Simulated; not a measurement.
# YbRu2Al2, a composed functional: a self-consistent calculation at fixed positions

Program: an electronic-structure code (development build), plane waves with its own PAW datasets. The cell is a known structure type with other elements put in, at an estimated volume. It was generated, and needn't be a real material.

## Input

Lengths are in Å, energies in eV and positions fractional. Keys for the starting density, mixing and convergence are left out.

```yaml
crystal:
  lattice:
    - [2.047445, 3.546279, 0.0]
    - [-2.047445, 3.546279, 0.0]
    - [0.0, 0.0, 6.926724]
  atoms:
    - { symbol: Yb, position: [0.0, 0.0, 0.0] }
    - { symbol: Ru, position: [0.33333, 0.33334, 0.2585] }
    - { symbol: Ru, position: [0.66667, 0.66666, 0.7415] }
    - { symbol: Al, position: [0.33333, 0.33334, 0.6323] }
    - { symbol: Al, position: [0.66667, 0.66666, 0.3677] }
kpoints:
  mp_grid: { grid: [5, 5, 3], shift: [0.0, 0.0, 0.0] }
magnetization:
  spin_polarized: false
scf:
  occupations: { method: fermi_dirac, width: 0.1305 }
  lower_state_search: "off"
hamiltonian:
  pseudopotentials: { kind: paw }
  xc:
    exchange: { pbe: { weight: 1.0, kappa: 1.237, mu: 0.2678 } }
    correlation: lyp
basis:
  ecutwfc: 420
```

## Result

- Free energy: -26790.7907 eV per cell, -5358.1581 eV per atom (its zero depends on the PAW datasets)
- Energy extrapolated to zero smearing: -26790.6124 eV per cell
- Valence electrons: 62
- k-points at the start of the run: 12
- Spin: not polarised

Electrons near each atom are the smooth valence density's integral over a sphere (radii in Å: Yb 1.40, Ru 1.40, Al 1.40). The spheres may overlap, only waves up to 11 Å⁻¹ are summed, and the values aren't ionic charges.

| Atom | Electrons |
|---|---|
| Yb 1 | 22.07 |
| Ru 2 | 15.30 |
| Ru 3 | 15.30 |
| Al 4 | 2.35 |
| Al 5 | 2.35 |

Long-wave Fourier components of the smooth valence density, as its integral over the cell times exp(-iG·r), in electrons:

| h k l | d, Å | Re | Im |
|---|---|---|---|
| 0 0 1 | 6.927 | 17.3 | 0.00 |
| 1 1 0 | 3.546 | 5.88 | 0.00 |
| 0 1 0 | 3.546 | 5.88 | 0.00 |
| 1 0 0 | 3.546 | 5.88 | 0.00 |
| 0 0 2 | 3.463 | -4.25 | 0.00 |
| 1 1 1 | 3.157 | 34.6 | 0.00 |
| 1 1 -1 | 3.157 | 1.09 | 0.00 |
| 0 1 1 | 3.157 | 1.09 | 0.00 |
| 0 1 -1 | 3.157 | 34.6 | 0.00 |
| 1 0 1 | 3.157 | 1.09 | 0.00 |
| 1 0 -1 | 3.157 | 34.6 | 0.00 |
| 0 1 2 | 2.478 | 23.7 | 0.00 |
| 0 1 -2 | 2.478 | 21.0 | 0.00 |
| 1 0 2 | 2.478 | 23.7 | 0.00 |

This state isn't known to be the ground state.
